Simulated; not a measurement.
# Ru3ErB2, a composed functional: a self-consistent calculation at fixed positions

Program: an electronic-structure code (development build), plane waves with its own PAW datasets. The cell is a known structure type with other elements put in, at an estimated volume. It was generated, and needn't be a real material.

## Input

Lengths are in Å, energies in eV and positions fractional. Keys for the starting density, mixing and convergence are left out.

```yaml
crystal:
  lattice:
    - [2.772866, 4.802739, 0.0]
    - [-2.772866, 4.802739, 0.0]
    - [0.0, 0.0, 3.058733]
  atoms:
    - { symbol: Ru, position: [0.5, 0.5, 0.5] }
    - { symbol: Ru, position: [0.5, 0.0, 0.5] }
    - { symbol: Ru, position: [0.0, 0.5, 0.5] }
    - { symbol: Er, position: [0.0, 0.0, 0.0] }
    - { symbol: B, position: [0.3333, 0.3334, 0.0] }
    - { symbol: B, position: [0.6666, 0.6667, 0.0] }
kpoints:
  mp_grid: { grid: [4, 4, 6], shift: [0.0, 0.0, 0.5] }
magnetization:
  spin_polarized: false
scf:
  occupations: { method: gaussian, width: 0.0792 }
  lower_state_search: "off"
hamiltonian:
  pseudopotentials: { kind: paw }
  xc:
    exchange: { pbe: { weight: 1.0, kappa: 0.772, mu: 0.1608 } }
    correlation: pbe
basis:
  ecutwfc: 420
```

## Result

- Free energy: -29826.0377 eV per cell, -4971.0063 eV per atom (its zero depends on the PAW datasets)
- Energy extrapolated to zero smearing: -29825.9928 eV per cell
- Valence electrons: 76
- k-points at the start of the run: 21
- Spin: not polarised

Electrons near each atom are the smooth valence density's integral over a sphere (radii in Å: Ru 1.40, Er 1.40, B 1.15). The spheres may overlap, only waves up to 11 Å⁻¹ are summed, and the values aren't ionic charges.

| Atom | Electrons |
|---|---|
| Ru 1 | 15.40 |
| Ru 2 | 15.40 |
| Ru 3 | 15.40 |
| Er 4 | 20.04 |
| B 5 | 3.06 |
| B 6 | 3.06 |

Long-wave Fourier components of the smooth valence density, as its integral over the cell times exp(-iG·r), in electrons:

| h k l | d, Å | Re | Im |
|---|---|---|---|
| 0 1 0 | 4.803 | 3.07 | 0.00 |
| 1 0 0 | 4.803 | 3.07 | 0.00 |
| 1 1 0 | 4.803 | 3.07 | 0.00 |
| 0 0 1 | 3.059 | -11.8 | 0.00 |
| 1 -1 0 | 2.773 | 7.04 | 0.00 |
| 1 2 0 | 2.773 | 7.04 | 0.00 |
| 2 1 0 | 2.773 | 7.04 | 0.00 |
| 0 1 1 | 2.580 | 20.2 | 0.00 |
| 0 1 -1 | 2.580 | 20.2 | 0.00 |
| 1 0 1 | 2.580 | 20.2 | 0.00 |
| 1 0 -1 | 2.580 | 20.2 | 0.00 |
| 1 1 1 | 2.580 | 20.2 | 0.00 |
| 1 1 -1 | 2.580 | 20.2 | 0.00 |
| 0 2 0 | 2.401 | 33.9 | 0.00 |

This state isn't known to be the ground state.
